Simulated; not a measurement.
# S2KCr, a composed functional: a self-consistent calculation at fixed positions

Program: an electronic-structure code (development build), plane waves with its own PAW datasets. The cell is strained, with displaced atoms. It was generated, and needn't be a real material.

## Input

Lengths are in Å, energies in eV and positions fractional. Keys for the starting density, mixing and convergence are left out.

```yaml
crystal:
  lattice:
    - [3.683269, 0.034194, -0.117742]
    - [-1.812022, 3.140776, 0.041779]
    - [-0.249282, -2.143721, 7.104318]
  atoms:
    - { symbol: S, position: [0.230151, 0.527409, 0.823408] }
    - { symbol: S, position: [0.763289, 0.473272, 0.150567] }
    - { symbol: K, position: [0.486978, 0.020108, 0.503985] }
    - { symbol: Cr, position: [0.999476, 0.001467, 0.999296], spin: 3.0 }
kpoints:
  mp_grid: { grid: [4, 4, 2], shift: [0, 0, 0] }
magnetization:
  spin_polarized: true
scf:
  occupations: { method: fermi_dirac }
hamiltonian:
  pseudopotentials: { kind: paw }
  xc:
    exchange: pbe
    correlation: pbe
    exx: { coeff: 0.312, omega: 0.31 }
basis:
  ecutwfc: 420
```

## Result

The hybrid ran on the mesh above. Its free energy and density were then corrected to a 6×6×3 mesh, by adding the change that a PBE run showed between the two meshes.

- Free energy: -6725.2890 eV per cell, -1681.3223 eV per atom (its zero depends on the PAW datasets)
- Valence electrons: 35
- k-points at the start of the run: 20
- Spin: collinear
- Total spin moment of the cell: about 3.0 μB

Electrons near each atom are the smooth valence density's integral over a sphere (radii in Å: S 1.32, K 1.40, Cr 1.40). The spheres may overlap, only waves up to 11 Å⁻¹ are summed, and the values aren't ionic charges. The spin moments are the program's own, from other spheres that don't overlap.

| Atom | Electrons | Spin moment, μB |
|---|---|---|
| S 1 | 5.46 | -0.10 |
| S 2 | 5.53 | -0.09 |
| K 3 | 7.87 | 0.00 |
| Cr 4 | 13.38 | 2.79 |

Long-wave Fourier components of the smooth valence density, as its integral over the cell times exp(-iG·r), in electrons:

| h k l | d, Å | Re | Im |
|---|---|---|---|
| 0 0 1 | 7.082 | 10.4 | 0.71 |
| 0 0 2 | 3.541 | 12.7 | -0.72 |
| 1 -1 0 | 3.142 | 2.84 | -1.01 |
| 1 0 0 | 3.139 | 4.98 | -0.39 |
| 0 1 -1 | 3.128 | 2.23 | 0.57 |
| 1 0 -1 | 3.120 | 10.1 | 0.84 |
| 0 1 0 | 3.018 | 9.02 | -0.71 |
| 1 -1 1 | 2.982 | 9.11 | 0.54 |
| 1 -1 -1 | 2.773 | 16.6 | 0.96 |
| 0 1 -2 | 2.726 | 16.0 | -0.97 |
| 1 0 1 | 2.672 | 16.9 | 0.73 |
| 1 0 -2 | 2.636 | 0.34 | -0.08 |
| 0 1 1 | 2.522 | 1.69 | 0.41 |
| 1 -1 2 | 2.473 | 1.56 | -0.95 |

This state isn't known to be the ground state.
